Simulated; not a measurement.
# SeSnCa3, PBE: a self-consistent calculation at fixed positions

Program: an electronic-structure code (development build), plane waves with its own PAW datasets. The cell is a known structure type with other elements put in, then strained and with its atoms displaced. It was generated, and needn't be a real material.

## Input

Lengths are in Å, energies in eV and positions fractional. Keys for the starting density, mixing and convergence are left out.

```yaml
crystal:
  lattice:
    - [5.253766, 0.001684, -0.013816]
    - [0.001684, 5.18853, 0.039344]
    - [-0.013816, 0.039344, 5.219204]
  atoms:
    - { symbol: Se, position: [0.993251, 0.002137, 0.002676] }
    - { symbol: Sn, position: [0.50573, 0.48984, 0.504373] }
    - { symbol: Ca, position: [0.017092, 0.501093, 0.494478] }
    - { symbol: Ca, position: [0.509581, 0.993826, 0.485449] }
    - { symbol: Ca, position: [0.501048, 0.492761, 0.999115] }
kpoints:
  mp_grid: { grid: [4, 4, 4], shift: [0.0, 0.5, 0.0] }
magnetization:
  spin_polarized: false
scf:
  occupations: { method: fermi_dirac }
  lower_state_search: "off"
hamiltonian:
  pseudopotentials: { kind: paw }
  xc: pbe
basis:
  ecutwfc: 420
```

## Result

- Free energy: -16944.1432 eV per cell, -3388.8286 eV per atom (its zero depends on the PAW datasets)
- Energy extrapolated to zero smearing: -16944.1381 eV per cell
- Valence electrons: 60
- k-points at the start of the run: 32
- Spin: not polarised

Electrons near each atom are the smooth valence density's integral over a sphere (radii in Å: Se 1.40, Sn 1.40, Ca 1.40). The spheres may overlap, only waves up to 11 Å⁻¹ are summed, and the values aren't ionic charges.

| Atom | Electrons |
|---|---|
| Se 1 | 14.81 |
| Sn 2 | 13.00 |
| Ca 3 | 8.65 |
| Ca 4 | 8.67 |
| Ca 5 | 8.66 |

Long-wave Fourier components of the smooth valence density, as its integral over the cell times exp(-iG·r), in electrons:

| h k l | d, Å | Re | Im |
|---|---|---|---|
| 1 0 0 | 5.254 | -5.66 | 0.69 |
| 0 0 1 | 5.219 | -5.56 | -0.86 |
| 0 1 0 | 5.188 | -5.54 | -0.94 |
| 1 0 -1 | 3.712 | 15.7 | 0.68 |
| 0 1 1 | 3.707 | 15.7 | -1.01 |
| 1 1 0 | 3.693 | 15.7 | 1.77 |
| 1 0 1 | 3.693 | 15.6 | 0.39 |
| 1 -1 0 | 3.690 | 15.6 | 0.68 |
| 0 1 -1 | 3.652 | 15.5 | 0.74 |
| 1 -1 -1 | 3.034 | 19.5 | -0.78 |
| 1 1 1 | 3.025 | 19.6 | 0.32 |
| 1 1 -1 | 3.005 | 19.5 | -1.23 |
| 1 -1 1 | 2.993 | 19.6 | 0.78 |
| 2 0 0 | 2.627 | 31.7 | -1.35 |

This state isn't known to be the ground state.
